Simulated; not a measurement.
# Ba2B6Bi2, PBE: a self-consistent calculation at fixed positions

Program: an electronic-structure code (development build), plane waves with its own PAW datasets. The cell is a known structure type with other elements put in, at an estimated volume. It was generated, and needn't be a real material.

## Input

Lengths are in Å, energies in eV and positions fractional. Keys for the starting density, mixing and convergence are left out.

```yaml
crystal:
  lattice:
    - [3.01027, 3.007264, 4.24818]
    - [3.01027, -3.007264, 4.24818]
    - [3.053269, 3.007264, -4.24818]
  atoms:
    - { symbol: Ba, position: [0.2506, 0.5085, 0.2579] }
    - { symbol: Ba, position: [0.7494, 0.4915, 0.7421] }
    - { symbol: B, position: [0.2602, 0.0698, 0.8096] }
    - { symbol: B, position: [0.7398, 0.9302, 0.1904] }
    - { symbol: Bi, position: [0.0, 0.0, 0.0] }
    - { symbol: B, position: [0.2165, 0.0063, 0.298] }
    - { symbol: B, position: [0.2917, 0.4855, 0.702] }
    - { symbol: B, position: [0.7835, 0.9937, 0.702] }
    - { symbol: B, position: [0.7083, 0.5145, 0.298] }
    - { symbol: Bi, position: [0.5, 0.0, 0.5] }
kpoints:
  mp_grid: { grid: [4, 4, 4], shift: [0.0, 0.0, 0.5] }
magnetization:
  spin_polarized: false
scf:
  occupations: { method: fermi_dirac }
  lower_state_search: "off"
hamiltonian:
  pseudopotentials: { kind: paw }
  xc: pbe
basis:
  ecutwfc: 420
```

## Result

- Free energy: -37604.2322 eV per cell, -3760.4232 eV per atom (its zero depends on the PAW datasets)
- Energy extrapolated to zero smearing: -37604.1544 eV per cell
- Valence electrons: 68
- k-points at the start of the run: 20
- Spin: not polarised

Electrons near each atom are the smooth valence density's integral over a sphere (radii in Å: Ba 1.40, B 1.15, Bi 1.40). The spheres may overlap, only waves up to 11 Å⁻¹ are summed, and the values aren't ionic charges.

| Atom | Electrons |
|---|---|
| Ba 1 | 7.59 |
| Ba 2 | 7.59 |
| B 3 | 2.77 |
| B 4 | 2.77 |
| Bi 5 | 13.41 |
| B 6 | 2.78 |
| B 7 | 2.78 |
| B 8 | 2.78 |
| B 9 | 2.78 |
| Bi 10 | 13.85 |

Long-wave Fourier components of the smooth valence density, as its integral over the cell times exp(-iG·r), in electrons:

| h k l | d, Å | Re | Im |
|---|---|---|---|
| 0 0 1 | 4.947 | -1.69 | 0.00 |
| 1 1 0 | 4.924 | 0.12 | 0.00 |
| 0 1 -1 | 4.909 | -0.54 | 0.00 |
| 1 0 0 | 4.909 | -0.54 | 0.00 |
| 0 1 0 | 4.270 | 13.3 | 0.00 |
| 1 0 1 | 4.270 | 13.3 | 0.00 |
| 1 1 -1 | 4.248 | 12.8 | 0.00 |
| 1 1 1 | 3.032 | 19.0 | 0.00 |
| 0 1 -2 | 3.017 | 20.1 | 0.00 |
| 1 0 -1 | 3.017 | 20.1 | 0.00 |
| 1 -1 1 | 3.007 | 19.8 | 0.00 |
| 1 2 -1 | 3.006 | 20.2 | 0.00 |
| 2 1 0 | 3.006 | 20.2 | 0.00 |
| 0 1 1 | 2.583 | 2.15 | 0.00 |

This state isn't known to be the ground state.
